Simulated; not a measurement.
# Sm2Fe4, r2SCAN: a self-consistent calculation at fixed positions

Program: an electronic-structure code (development build), plane waves with its own PAW datasets. The cell is a slab in vacuum. It was generated, and needn't be a real material.

## Input

Lengths are in Å, energies in eV and positions fractional. Keys for the starting density, mixing and convergence are left out.

```yaml
crystal:
  lattice:
    - [5.300969, 0.0, 0.0]
    - [2.643964, -4.611918, 0.0]
    - [0.0, 0.0, 13.838875]
  atoms:
    - { symbol: Sm, position: [0.066261, 0.052001, 0.058548] }
    - { symbol: Sm, position: [0.389633, 0.396014, 0.133625] }
    - { symbol: Fe, position: [0.888752, 0.897852, 0.250938] }
    - { symbol: Fe, position: [0.410877, 0.912911, 0.25147] }
    - { symbol: Fe, position: [0.896969, 0.402917, 0.249668] }
    - { symbol: Fe, position: [0.738273, 0.72166, 0.102455] }
kpoints:
  mp_grid: { grid: [4, 4, 1], shift: [0.5, 0.0, 0.0] }
magnetization:
  spin_polarized: true
scf:
  occupations: { method: fermi_dirac }
hamiltonian:
  pseudopotentials: { kind: paw }
  xc: r2scan
basis:
  ecutwfc: 500
```

## Result

- Free energy: -34454.8439 eV per cell, -5742.4740 eV per atom (its zero depends on the PAW datasets)
- Energy extrapolated to zero smearing: -34454.7096 eV per cell
- Valence electrons: 96
- k-points at the start of the run: 8
- Spin: collinear
- Total spin moment of the cell: about -1.7 μB

Electrons near each atom are the smooth valence density's integral over a sphere (radii in Å: Sm 1.40, Fe 1.40). The spheres may overlap, only waves up to 11 Å⁻¹ are summed, and the values aren't ionic charges. The spin moments are the program's own, from other spheres that don't overlap.

| Atom | Electrons | Spin moment, μB |
|---|---|---|
| Sm 1 | 13.84 | -5.96 |
| Sm 2 | 13.89 | -5.92 |
| Fe 3 | 15.33 | 3.01 |
| Fe 4 | 15.32 | 3.00 |
| Fe 5 | 15.32 | 3.02 |
| Fe 6 | 15.42 | 2.95 |

Long-wave Fourier components of the smooth valence density, as its integral over the cell times exp(-iG·r), in electrons:

| h k l | d, Å | Re | Im |
|---|---|---|---|
| 0 0 1 | 13.839 | 37.0 | -73.6 |
| 0 0 2 | 6.919 | -31.7 | -37.3 |
| 0 0 3 | 4.613 | -9.00 | 10.5 |
| 0 1 0 | 4.612 | 10.7 | 9.94 |
| 1 0 0 | 4.599 | 10.4 | 11.1 |
| 1 1 0 | 4.593 | -9.21 | -11.7 |
| 0 1 1 | 4.375 | 10.6 | -4.50 |
| 0 1 -1 | 4.375 | -6.73 | 9.38 |
| 1 0 1 | 4.364 | 13.6 | -4.65 |
| 1 0 -1 | 4.364 | -7.29 | 7.84 |
| 1 1 1 | 4.359 | -9.04 | 7.47 |
| 1 1 -1 | 4.359 | 7.27 | -12.4 |
| 0 1 2 | 3.838 | 0.15 | -1.20 |
| 0 1 -2 | 3.838 | -6.17 | -9.26 |

This state isn't known to be the ground state. An open f shell has many self-consistent states, and a run often ends in a higher one.
